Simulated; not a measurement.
# Rh3Sc, a composed functional: a self-consistent calculation at fixed positions

Program: an electronic-structure code (development build), plane waves with its own PAW datasets. The cell is a known structure type with other elements put in, at an estimated volume. It was generated, and needn't be a real material.

## Input

Lengths are in Å, energies in eV and positions fractional. Keys for the starting density, mixing and convergence are left out.

```yaml
crystal:
  lattice:
    - [3.943818, 0.0, 0.0]
    - [0.0, 3.943818, 0.0]
    - [0.0, 0.0, 3.943818]
  atoms:
    - { symbol: Rh, position: [0.0, 0.5, 0.5] }
    - { symbol: Rh, position: [0.5, 0.0, 0.5] }
    - { symbol: Rh, position: [0.5, 0.5, 0.0] }
    - { symbol: Sc, position: [0.0, 0.0, 0.0] }
kpoints:
  mp_grid: { grid: [5, 5, 5], shift: [0.0, 0.0, 0.0] }
magnetization:
  spin_polarized: false
scf:
  occupations: { method: fermi_dirac }
  lower_state_search: "off"
hamiltonian:
  pseudopotentials: { kind: paw }
  xc: { exchange: r2scan, correlation: pbesol }
basis:
  ecutwfc: 500
```

## Result

- Free energy: -21416.1945 eV per cell, -5354.0486 eV per atom (its zero depends on the PAW datasets)
- Energy extrapolated to zero smearing: -21416.1386 eV per cell
- Valence electrons: 62
- k-points at the start of the run: 10
- Spin: not polarised

Electrons near each atom are the smooth valence density's integral over a sphere (radii in Å: Rh 1.40, Sc 1.40). The spheres may overlap, only waves up to 11 Å⁻¹ are summed, and the values aren't ionic charges.

| Atom | Electrons |
|---|---|
| Rh 1 | 16.35 |
| Rh 2 | 16.35 |
| Rh 3 | 16.35 |
| Sc 4 | 9.76 |

Long-wave Fourier components of the smooth valence density, as its integral over the cell times exp(-iG·r), in electrons:

| h k l | d, Å | Re | Im |
|---|---|---|---|
| 0 0 1 | 3.944 | -5.19 | 0.00 |
| 0 1 0 | 3.944 | -5.19 | 0.00 |
| 1 0 0 | 3.944 | -5.19 | 0.00 |
| 0 1 1 | 2.789 | -4.16 | 0.00 |
| 0 1 -1 | 2.789 | -4.16 | 0.00 |
| 1 0 1 | 2.789 | -4.16 | 0.00 |
| 1 0 -1 | 2.789 | -4.16 | 0.00 |
| 1 1 0 | 2.789 | -4.16 | 0.00 |
| 1 -1 0 | 2.789 | -4.16 | 0.00 |
| 1 1 1 | 2.277 | 28.8 | 0.00 |
| 1 1 -1 | 2.277 | 28.8 | 0.00 |
| 1 -1 1 | 2.277 | 28.8 | 0.00 |
| 1 -1 -1 | 2.277 | 28.8 | 0.00 |
| 0 0 2 | 1.972 | 23.5 | 0.00 |

This state isn't known to be the ground state.
